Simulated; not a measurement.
# Ir4As4S4, LDA: a self-consistent calculation at fixed positions

Program: an electronic-structure code (development build), plane waves with its own PAW datasets. The cell is a slab in vacuum. It was generated, and needn't be a real material.

## Input

Lengths are in Å, energies in eV and positions fractional. Keys for the starting density, mixing and convergence are left out.

```yaml
crystal:
  lattice:
    - [5.595371, 0.0, 0.0]
    - [-0.182501, 5.971975, 0.0]
    - [0.0, 0.0, 20.39246869]
  atoms:
    - { symbol: Ir, position: [0.983011, 0.768217, 0.57052065] }
    - { symbol: Ir, position: [0.498913, 0.29634, 0.56804612] }
    - { symbol: Ir, position: [0.497212, 0.747536, 0.43250129] }
    - { symbol: Ir, position: [0.991292, 0.271856, 0.43350328] }
    - { symbol: As, position: [0.615015, 0.133128, 0.4634232] }
    - { symbol: As, position: [0.125589, 0.887693, 0.39628954] }
    - { symbol: As, position: [0.118883, 0.163461, 0.53676749] }
    - { symbol: As, position: [0.613526, 0.909506, 0.60152159] }
    - { symbol: S, position: [0.370246, 0.368062, 0.40077821] }
    - { symbol: S, position: [0.866502, 0.643263, 0.46516183] }
    - { symbol: S, position: [0.885017, 0.394628, 0.60371047] }
    - { symbol: S, position: [0.383842, 0.642203, 0.53803557] }
kpoints:
  mp_grid: { grid: [3, 3, 1], shift: [0.0, 0.0, 0.0] }
magnetization:
  spin_polarized: false
scf:
  occupations: { method: fermi_dirac }
hamiltonian:
  pseudopotentials: { kind: paw }
  xc: lda
basis:
  ecutwfc: 420
```

## Result

- Free energy: -69226.4594 eV per cell, -5768.8716 eV per atom (its zero depends on the PAW datasets)
- Energy extrapolated to zero smearing: -69226.3761 eV per cell
- Valence electrons: 152
- k-points at the start of the run: 5
- Spin: not polarised

Electrons near each atom are the smooth valence density's integral over a sphere (radii in Å: Ir 1.40, As 1.40, S 1.32). The spheres may overlap, only waves up to 11 Å⁻¹ are summed, and the values aren't ionic charges.

| Atom | Electrons |
|---|---|
| Ir 1 | 16.12 |
| Ir 2 | 16.32 |
| Ir 3 | 16.25 |
| Ir 4 | 16.32 |
| As 5 | 14.48 |
| As 6 | 14.09 |
| As 7 | 14.51 |
| As 8 | 14.19 |
| S 9 | 5.47 |
| S 10 | 5.56 |
| S 11 | 5.45 |
| S 12 | 5.61 |

Long-wave Fourier components of the smooth valence density, as the integral over the cell of the density times exp(-iG·r), in electrons:

| h k l | d, Å | Re | Im |
|---|---|---|---|
| 0 0 1 | 20.392 | -135 | 0.54 |
| 0 0 2 | 10.196 | 89.2 | -0.82 |
| 0 0 3 | 6.798 | -32.9 | 0.69 |
| 0 1 0 | 5.972 | 19.3 | -3.89 |
| 0 1 1 | 5.731 | -15.8 | 5.05 |
| 0 1 -1 | 5.731 | -17.2 | 6.07 |
| 1 0 0 | 5.593 | -1.03 | 1.05 |
| 1 0 1 | 5.394 | -8.35 | -5.33 |
| 1 0 -1 | 5.394 | 10.5 | 3.14 |
| 0 1 2 | 5.153 | 8.36 | -8.91 |
| 0 1 -2 | 5.153 | 10.5 | -10.5 |
| 0 0 4 | 5.098 | -15.8 | -0.19 |
| 1 0 2 | 4.904 | 11.7 | 6.89 |
| 1 0 -2 | 4.904 | -14.1 | -4.57 |

This state isn't known to be the ground state.
